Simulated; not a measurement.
# Pt4Hg2Se6, a composed functional: a self-consistent calculation at fixed positions

Program: an electronic-structure code (development build), plane waves with its own PAW datasets. The cell is strained, with displaced atoms. It was generated, and needn't be a real material.

## Input

Lengths are in Å, energies in eV and positions fractional. Keys for the starting density, mixing and convergence are left out.

```yaml
crystal:
  lattice:
    - [7.280055, -0.060548, 0.105429]
    - [-0.060548, 7.545455, 0.108449]
    - [0.075983, 0.078159, 5.286513]
  atoms:
    - { symbol: Pt, position: [0.053128, 0.970758, 0.978057] }
    - { symbol: Pt, position: [0.500981, 0.046948, 0.99068] }
    - { symbol: Pt, position: [0.023712, 0.525996, 0.020568] }
    - { symbol: Pt, position: [0.537454, 0.493139, 0.975052] }
    - { symbol: Hg, position: [0.327416, 0.643423, 0.336041] }
    - { symbol: Hg, position: [0.688117, 0.378019, 0.641156] }
    - { symbol: Se, position: [0.832473, 0.204885, 0.238309] }
    - { symbol: Se, position: [0.827587, 0.626365, 0.223146] }
    - { symbol: Se, position: [0.357864, 0.172023, 0.260865] }
    - { symbol: Se, position: [0.16912, 0.793431, 0.744824] }
    - { symbol: Se, position: [0.646461, 0.822157, 0.688884] }
    - { symbol: Se, position: [0.176502, 0.35769, 0.753534] }
kpoints:
  mp_grid: { grid: [3, 3, 4], shift: [0.0, 0.5, 0.0] }
magnetization:
  spin_polarized: false
scf:
  occupations: { method: gaussian, width: 0.2635 }
  lower_state_search: "off"
hamiltonian:
  pseudopotentials: { kind: paw }
  xc:
    exchange: { pbe: { weight: 1.0, kappa: 1.135, mu: 0.2661 } }
    correlation: lyp
basis:
  ecutwfc: 420
```

## Result

- Free energy: -111112.7752 eV per cell, -9259.3979 eV per atom (its zero depends on the PAW datasets)
- Energy extrapolated to zero smearing: -111112.6095 eV per cell
- Valence electrons: 208
- k-points at the start of the run: 19
- Spin: not polarised

Electrons near each atom are the smooth valence density's integral over a sphere (radii in Å: Pt 1.40, Hg 1.40, Se 1.40). The spheres may overlap, only waves up to 11 Å⁻¹ are summed, and the values aren't ionic charges.

| Atom | Electrons |
|---|---|
| Pt 1 | 17.17 |
| Pt 2 | 17.24 |
| Pt 3 | 17.76 |
| Pt 4 | 17.05 |
| Hg 5 | 18.58 |
| Hg 6 | 18.85 |
| Se 7 | 14.82 |
| Se 8 | 15.94 |
| Se 9 | 15.55 |
| Se 10 | 15.64 |
| Se 11 | 14.80 |
| Se 12 | 15.15 |

Long-wave Fourier components of the smooth valence density, as the integral over the cell of the density times exp(-iG·r), in electrons:

| h k l | d, Å | Re | Im |
|---|---|---|---|
| 0 1 0 | 7.542 | -23.4 | 1.14 |
| 1 0 0 | 7.277 | -6.34 | -3.08 |
| 0 0 1 | 5.283 | 37.6 | 1.32 |
| 1 -1 0 | 5.282 | -12.7 | -17.0 |
| 1 1 0 | 5.193 | 5.92 | -0.91 |
| 0 1 1 | 4.388 | -1.19 | -1.18 |
| 1 0 1 | 4.336 | 14.4 | -6.29 |
| 0 1 -1 | 4.268 | 16.1 | -4.64 |
| 1 0 -1 | 4.217 | 9.05 | -4.92 |
| 1 1 1 | 3.782 | -11.0 | 8.78 |
| 0 2 0 | 3.771 | 6.90 | -6.15 |
| 1 -1 1 | 3.736 | -0.50 | -9.09 |
| 1 -1 -1 | 3.734 | 5.52 | -23.3 |
| 2 0 0 | 3.639 | -4.79 | -15.0 |

This state isn't known to be the ground state.
